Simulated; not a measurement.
# AgO2, BLYP: a self-consistent calculation at fixed positions

Program: an electronic-structure code (development build), plane waves with its own PAW datasets. The system is an isolated atom, molecule or cluster in a periodic box.

## Input

Lengths are in Å, energies in eV and positions fractional. Keys for the starting density, mixing and convergence are left out.

```yaml
crystal:
  lattice:
    - [8.175997, 0.0, 0.0]
    - [0.0, 10.194225, 0.0]
    - [0.0, 0.0, 9.657827]
  atoms:
    - { symbol: Ag, position: [0.52289291, 0.554264263, 0.418301015] }
    - { symbol: O, position: [0.502596099, 0.617349431, 0.596096947] }
    - { symbol: O, position: [0.47710709, 0.382650569, 0.403903053] }
kpoints:
  mp_grid: { grid: [1, 1, 1], shift: [0.0, 0.0, 0.0] }
magnetization:
  spin_polarized: false
scf:
  occupations: { method: cold, width: 0.1996 }
  lower_state_search: "off"
hamiltonian:
  pseudopotentials: { kind: paw }
  xc: blyp
total_charge: 1
basis:
  ecutwfc: 420
```

## Result

- Free energy: -8727.1136 eV per cell, -2909.0379 eV per atom (its zero depends on the PAW datasets)
- Energy extrapolated to zero smearing: -8727.0709 eV per cell
- Valence electrons: 30
- k-points at the start of the run: 1
- Spin: not polarised

Electrons near each atom are the smooth valence density's integral over a sphere (radii in Å: Ag 1.40, O 0.95). The spheres may overlap, only waves up to 11 Å⁻¹ are summed, and the values aren't ionic charges.

| Atom | Electrons |
|---|---|
| Ag 1 | 18.28 |
| O 2 | 5.25 |
| O 3 | 5.29 |

Long-wave Fourier components of the smooth valence density, as its integral over the cell times exp(-iG·r), in electrons:

| h k l | d, Å | Re | Im |
|---|---|---|---|
| 0 1 0 | 10.194 | -25.0 | 5.75 |
| 0 0 1 | 9.658 | -24.7 | -8.42 |
| 1 0 0 | 8.176 | -28.2 | 1.68 |
| 0 1 1 | 7.011 | 19.1 | 2.84 |
| 0 1 -1 | 7.011 | 22.2 | -12.6 |
| 1 1 0 | 6.378 | 22.2 | -7.11 |
| 1 -1 0 | 6.378 | 24.9 | 3.76 |
| 1 0 1 | 6.240 | 23.9 | 6.43 |
| 1 0 -1 | 6.240 | 22.6 | -9.34 |
| 1 1 1 | 5.322 | -17.5 | -0.57 |
| 1 1 -1 | 5.322 | -19.2 | 12.6 |
| 1 -1 1 | 5.322 | -22.7 | -11.0 |
| 1 -1 -1 | 5.322 | -18.4 | 4.67 |
| 0 2 0 | 5.097 | 13.3 | -9.81 |

This state isn't known to be the ground state.
